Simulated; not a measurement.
# Sr2Mg2F8, r2SCAN: a self-consistent calculation at fixed positions

Program: an electronic-structure code (development build), plane waves with its own PAW datasets. The cell is disordered. It was generated, and needn't be a real material.

## Input

Lengths are in Å, energies in eV and positions fractional. Keys for the starting density, mixing and convergence are left out.

```yaml
crystal:
  lattice:
    - [5.258857, -0.305503, 0.303155]
    - [-0.812718, 5.563417, 0.127965]
    - [1.499085, 0.524557, 6.370561]
  atoms:
    - { symbol: Sr, position: [0.689773, 0.641612, 0.082144] }
    - { symbol: Sr, position: [0.317038, 0.070129, 0.999658] }
    - { symbol: Mg, position: [0.407865, 0.238767, 0.500429] }
    - { symbol: Mg, position: [0.069172, 0.552252, 0.403224] }
    - { symbol: F, position: [0.774984, 0.384522, 0.739947] }
    - { symbol: F, position: [0.791517, 0.192489, 0.103032] }
    - { symbol: F, position: [0.114133, 0.456404, 0.059891] }
    - { symbol: F, position: [0.821283, 0.002217, 0.312197] }
    - { symbol: F, position: [0.365392, 0.763662, 0.678233] }
    - { symbol: F, position: [0.063182, 0.958758, 0.436323] }
    - { symbol: F, position: [0.668085, 0.667803, 0.6596] }
    - { symbol: F, position: [0.081968, 0.416832, 0.803735] }
kpoints:
  mp_grid: { grid: [4, 4, 3], shift: [0.0, 0.5, 0.0] }
magnetization:
  spin_polarized: false
scf:
  occupations: { method: cold, width: 0.0105 }
  lower_state_search: "off"
hamiltonian:
  pseudopotentials: { kind: paw }
  xc: r2scan
total_charge: -2
basis:
  ecutwfc: 500
```

## Result

- Free energy: -17420.9890 eV per cell, -1451.7491 eV per atom (its zero depends on the PAW datasets)
- Energy extrapolated to zero smearing: -17420.9890 eV per cell
- Valence electrons: 98
- k-points at the start of the run: 24
- Spin: not polarised

Electrons near each atom are the smooth valence density's integral over a sphere (radii in Å: Sr 1.40, Mg 1.40, F 0.96). The spheres may overlap, only waves up to 11 Å⁻¹ are summed, and the values aren't ionic charges.

| Atom | Electrons |
|---|---|
| Sr 1 | 8.08 |
| Sr 2 | 8.03 |
| Mg 3 | 8.79 |
| Mg 4 | 8.83 |
| F 5 | 6.76 |
| F 6 | 6.78 |
| F 7 | 6.75 |
| F 8 | 6.79 |
| F 9 | 6.70 |
| F 10 | 6.75 |
| F 11 | 6.75 |
| F 12 | 6.78 |

Long-wave Fourier components of the smooth valence density, as its integral over the cell times exp(-iG·r), in electrons:

| h k l | d, Å | Re | Im |
|---|---|---|---|
| 0 0 1 | 6.251 | -3.56 | 0.51 |
| 0 1 0 | 5.462 | -10.1 | -4.92 |
| 1 0 0 | 4.933 | 9.50 | 1.33 |
| 1 0 1 | 4.598 | 4.48 | -5.28 |
| 0 1 1 | 4.411 | -6.94 | -19.9 |
| 1 -1 0 | 4.165 | -5.49 | 1.84 |
| 0 1 -1 | 3.869 | -1.05 | 5.81 |
| 1 -1 1 | 3.738 | -4.07 | 2.59 |
| 1 0 -1 | 3.408 | -1.95 | 15.0 |
| 1 1 1 | 3.332 | 13.5 | -14.2 |
| 1 1 0 | 3.305 | -8.66 | -3.31 |
| 1 -1 -1 | 3.246 | -10.0 | 13.0 |
| 0 0 2 | 3.125 | 6.30 | -5.36 |
| 1 0 2 | 3.091 | 8.65 | 0.88 |

This state isn't known to be the ground state.
